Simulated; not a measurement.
# F6PK, HSE06: a self-consistent calculation at fixed positions

Program: an electronic-structure code (development build), plane waves with its own PAW datasets. The cell is a known structure type with other elements put in, then strained and with its atoms displaced. It was generated, and needn't be a real material.

## Input

Lengths are in Å, energies in eV and positions fractional. Keys for the starting density, mixing and convergence are left out.

```yaml
crystal:
  lattice:
    - [3.720821, 2.131509, 2.493729]
    - [-3.631365, 2.109351, 2.376875]
    - [0.025539, -4.214108, 2.411759]
  atoms:
    - { symbol: F, position: [0.290612, 0.239315, 0.95073] }
    - { symbol: F, position: [0.925707, 0.268465, 0.229215] }
    - { symbol: F, position: [0.255471, 0.907124, 0.261935] }
    - { symbol: F, position: [0.731675, 0.728876, 0.08242] }
    - { symbol: F, position: [0.087293, 0.72129, 0.727193] }
    - { symbol: F, position: [0.739504, 0.080252, 0.726912] }
    - { symbol: P, position: [0.997567, 0.024613, 0.983573] }
    - { symbol: K, position: [0.497981, 0.504574, 0.537248] }
kpoints:
  mp_grid: { grid: [2, 2, 2], shift: [0, 0, 0] }
magnetization:
  spin_polarized: false
scf:
  occupations: { method: fermi_dirac }
hamiltonian:
  pseudopotentials: { kind: paw }
  xc: hse06
basis:
  ecutwfc: 420
```

## Result

The hybrid ran on the mesh above. Its free energy and density were then corrected to a 4×4×4 mesh, by adding the change that a PBE run showed between the two meshes.

- Free energy: -7145.8470 eV per cell, -893.2309 eV per atom (its zero depends on the PAW datasets)
- Valence electrons: 56
- k-points at the start of the run: 8
- Spin: not polarised

Electrons near each atom are the smooth valence density's integral over a sphere (radii in Å: F 0.96, P 1.39, K 1.40). The spheres may overlap, only waves up to 11 Å⁻¹ are summed, and the values aren't ionic charges.

| Atom | Electrons |
|---|---|
| F 1 | 6.75 |
| F 2 | 6.77 |
| F 3 | 6.67 |
| F 4 | 6.66 |
| F 5 | 6.67 |
| F 6 | 6.72 |
| P 7 | 6.54 |
| K 8 | 7.82 |

Long-wave Fourier components of the smooth valence density, as its integral over the cell times exp(-iG·r), in electrons:

| h k l | d, Å | Re | Im |
|---|---|---|---|
| 1 0 0 | 4.871 | 4.16 | -0.41 |
| 0 0 1 | 4.761 | 6.31 | 0.50 |
| 0 1 0 | 4.726 | 4.57 | 0.33 |
| 1 -1 0 | 3.675 | 5.52 | -0.84 |
| 1 0 -1 | 3.671 | 7.09 | 1.87 |
| 0 1 -1 | 3.652 | 7.05 | -1.44 |
| 1 0 1 | 3.189 | 3.45 | -1.44 |
| 1 1 0 | 3.166 | 5.04 | -0.38 |
| 0 1 1 | 3.119 | 4.44 | -3.01 |
| 1 -1 1 | 2.932 | 6.61 | -1.02 |
| 1 1 -1 | 2.912 | 6.45 | -3.84 |
| 1 -1 -1 | 2.886 | 6.59 | -0.58 |
| 2 0 0 | 2.435 | -8.61 | 0.67 |
| 1 1 1 | 2.426 | -30.1 | -0.32 |

This state isn't known to be the ground state.
